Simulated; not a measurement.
# Sr2SbMnO6, PBE +U: a self-consistent calculation at fixed positions

Program: an electronic-structure code (development build), plane waves with its own PAW datasets. The cell matches entry 2101591 of the Crystallography Open Database, at 1.045 times its volume per atom.

## Input

Lengths are in Å, energies in eV and positions fractional. Keys for the starting density, mixing and convergence are left out.

```yaml
crystal:
  lattice:
    - [-2.80377496, 2.80377496, 4.07881775]
    - [2.80377496, -2.80377496, 4.07881775]
    - [2.80377496, 2.80377496, -4.07881775]
  atoms:
    - { symbol: Sr, position: [0.258, 0.758, 0.5], spin: 0.6 }
    - { symbol: Sr, position: [0.758, 0.258, 0.5], spin: 0.6 }
    - { symbol: Sb, position: [0.001, 0.001, 0.0], spin: 0.6 }
    - { symbol: Mn, position: [0.496, 0.496, 0.0], spin: -2.0 }
    - { symbol: O, position: [0.767, 0.767, 0.0], spin: 0.6 }
    - { symbol: O, position: [0.232, 0.232, 0.0], spin: 0.6 }
    - { symbol: O, position: [0.263, 0.263, 0.482], spin: 0.6 }
    - { symbol: O, position: [0.263, 0.781, 0.0], spin: 0.6 }
    - { symbol: O, position: [0.781, 0.781, 0.518], spin: 0.6 }
    - { symbol: O, position: [0.781, 0.263, 0.0], spin: 0.6 }
kpoints:
  mp_grid: { grid: [4, 4, 5], shift: [0.0, 0.0, 0.5] }
magnetization:
  spin_polarized: true
scf:
  occupations: { method: cold, width: 0.0166 }
  lower_state_search: "off"
hamiltonian:
  pseudopotentials: { kind: paw }
  xc: pbe
  hubbard:
    projectors: all-electron-ortho-atomic
    sites: [{ species: Mn, l: d, u_eff: 3.44 }]
basis:
  ecutwfc: 420
```

## Result

- Free energy: -20880.3228 eV per cell, -2088.0323 eV per atom (its zero depends on the PAW datasets)
- Valence electrons: 86
- Spin: collinear
- Total spin moment of the cell: about -4.0 μB

Electrons near each atom are the smooth valence density's integral over a sphere (radii in Å: Sr 1.40, Sb 1.40, Mn 1.40, O 0.95). The spheres may overlap, only waves up to 11 Å⁻¹ are summed, and the values aren't ionic charges. The spin moments are the program's own, from other spheres that don't overlap.

| Atom | Electrons | Spin moment, μB |
|---|---|---|
| Sr 1 | 8.02 | 0.00 |
| Sr 2 | 8.02 | 0.00 |
| Sb 3 | 14.64 | -0.01 |
| Mn 4 | 14.33 | -3.65 |
| O 5 | 5.75 | -0.01 |
| O 6 | 5.77 | 0.03 |
| O 7 | 5.76 | 0.04 |
| O 8 | 5.76 | 0.04 |
| O 9 | 5.76 | 0.04 |
| O 10 | 5.76 | 0.04 |

Eigenvalues of the Hubbard occupation matrices (spin up; spin down):

- Mn 4 3d: 0.06 0.06 0.07 0.13 0.18; 0.63 0.95 1.00 1.00 1.00

Long-wave Fourier components of the smooth valence density, as the integral over the cell of the density times exp(-iG·r), in electrons:

| h k l | d, Å | Re | Im |
|---|---|---|---|
| 0 1 0 | 4.621 | 1.42 | -0.54 |
| 0 1 -1 | 4.621 | 1.42 | -0.54 |
| 1 0 0 | 4.621 | 1.42 | -0.54 |
| 1 0 -1 | 4.621 | 1.42 | -0.54 |
| 1 1 -1 | 4.079 | 19.9 | -4.10 |
| 0 0 1 | 3.965 | 20.4 | 0.00 |
| 1 -1 0 | 3.965 | 20.4 | 0.00 |
| 0 2 -1 | 2.843 | 18.3 | -0.50 |
| 1 1 0 | 2.843 | 18.3 | -0.50 |
| 1 1 -2 | 2.843 | 18.3 | -0.50 |
| 2 0 -1 | 2.843 | 18.3 | -0.50 |
| 1 -1 1 | 2.804 | 18.0 | 0.00 |
| 1 -1 -1 | 2.804 | 18.0 | 0.00 |
| 1 2 -2 | 2.447 | -3.28 | -1.18 |

This state isn't known to be the ground state.
